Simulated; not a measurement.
# Bi4S4Br4As, PBE: a self-consistent calculation at fixed positions

Program: an electronic-structure code (development build), plane waves with its own PAW datasets. The cell is a crystal's, with a point defect. It was generated, and needn't be a real material.

## Input

Lengths are in Å, energies in eV and positions fractional. Keys for the starting density, mixing and convergence are left out.

```yaml
crystal:
  lattice:
    - [8.119375, 0.191495, 0.0391]
    - [0.231609, 10.029585, -0.184295]
    - [0.01955, -0.076188, 3.907118]
  atoms:
    - { symbol: Bi, position: [0.131057, 0.135037, 0.250578] }
    - { symbol: Bi, position: [0.868414, 0.858426, 0.764081] }
    - { symbol: Bi, position: [0.639039, 0.363896, 0.245966] }
    - { symbol: Bi, position: [0.368225, 0.638857, 0.762229] }
    - { symbol: S, position: [0.806967, 0.030406, 0.233633] }
    - { symbol: S, position: [0.205003, 0.967402, 0.785893] }
    - { symbol: S, position: [0.314636, 0.438019, 0.242172] }
    - { symbol: S, position: [0.701572, 0.545982, 0.730005] }
    - { symbol: Br, position: [0.491105, 0.802411, 0.256631] }
    - { symbol: Br, position: [0.516162, 0.182572, 0.729148] }
    - { symbol: Br, position: [0.975872, 0.675976, 0.308013] }
    - { symbol: Br, position: [0.022686, 0.314281, 0.740651] }
    - { symbol: As, position: [0.183388, 0.8651, 0.205014] }
kpoints:
  mp_grid: { grid: [3, 2, 5], shift: [0.5, 0.5, 0.5] }
magnetization:
  spin_polarized: false
scf:
  occupations: { method: fermi_dirac }
  lower_state_search: "off"
hamiltonian:
  pseudopotentials: { kind: paw }
  xc: pbe
basis:
  ecutwfc: 420
```

## Result

- Free energy: -69181.5845 eV per cell, -5321.6603 eV per atom (its zero depends on the PAW datasets)
- Energy extrapolated to zero smearing: -69181.5106 eV per cell
- Valence electrons: 127
- k-points at the start of the run: 15
- Spin: not polarised

Electrons near each atom are the smooth valence density's integral over a sphere (radii in Å: Bi 1.40, S 1.32, Br 1.40, As 1.40). The spheres may overlap, only waves up to 11 Å⁻¹ are summed, and the values aren't ionic charges.

| Atom | Electrons |
|---|---|
| Bi 1 | 12.84 |
| Bi 2 | 12.82 |
| Bi 3 | 12.66 |
| Bi 4 | 12.69 |
| S 5 | 5.28 |
| S 6 | 5.88 |
| S 7 | 5.18 |
| S 8 | 5.23 |
| Br 9 | 6.18 |
| Br 10 | 6.08 |
| Br 11 | 6.20 |
| Br 12 | 6.11 |
| As 13 | 14.64 |

Long-wave Fourier components of the smooth valence density, as its integral over the cell times exp(-iG·r), in electrons:

| h k l | d, Å | Re | Im |
|---|---|---|---|
| 0 1 0 | 10.016 | 9.10 | 10.8 |
| 1 0 0 | 8.112 | 5.76 | -11.9 |
| 1 1 0 | 6.454 | 30.4 | -5.19 |
| 1 -1 0 | 6.164 | 15.2 | -12.8 |
| 0 2 0 | 5.008 | -7.59 | 12.1 |
| 1 2 0 | 4.354 | -10.6 | 6.35 |
| 1 -2 0 | 4.175 | 10.6 | -3.37 |
| 2 0 0 | 4.056 | -7.31 | -7.85 |
| 0 0 1 | 3.905 | 3.60 | -11.0 |
| 2 1 0 | 3.823 | -29.1 | -11.3 |
| 2 -1 0 | 3.700 | 18.1 | -1.01 |
| 0 1 -1 | 3.686 | 14.0 | 9.72 |
| 0 1 1 | 3.592 | -6.32 | -4.46 |
| 1 0 1 | 3.534 | -8.26 | -8.11 |

This state isn't known to be the ground state.
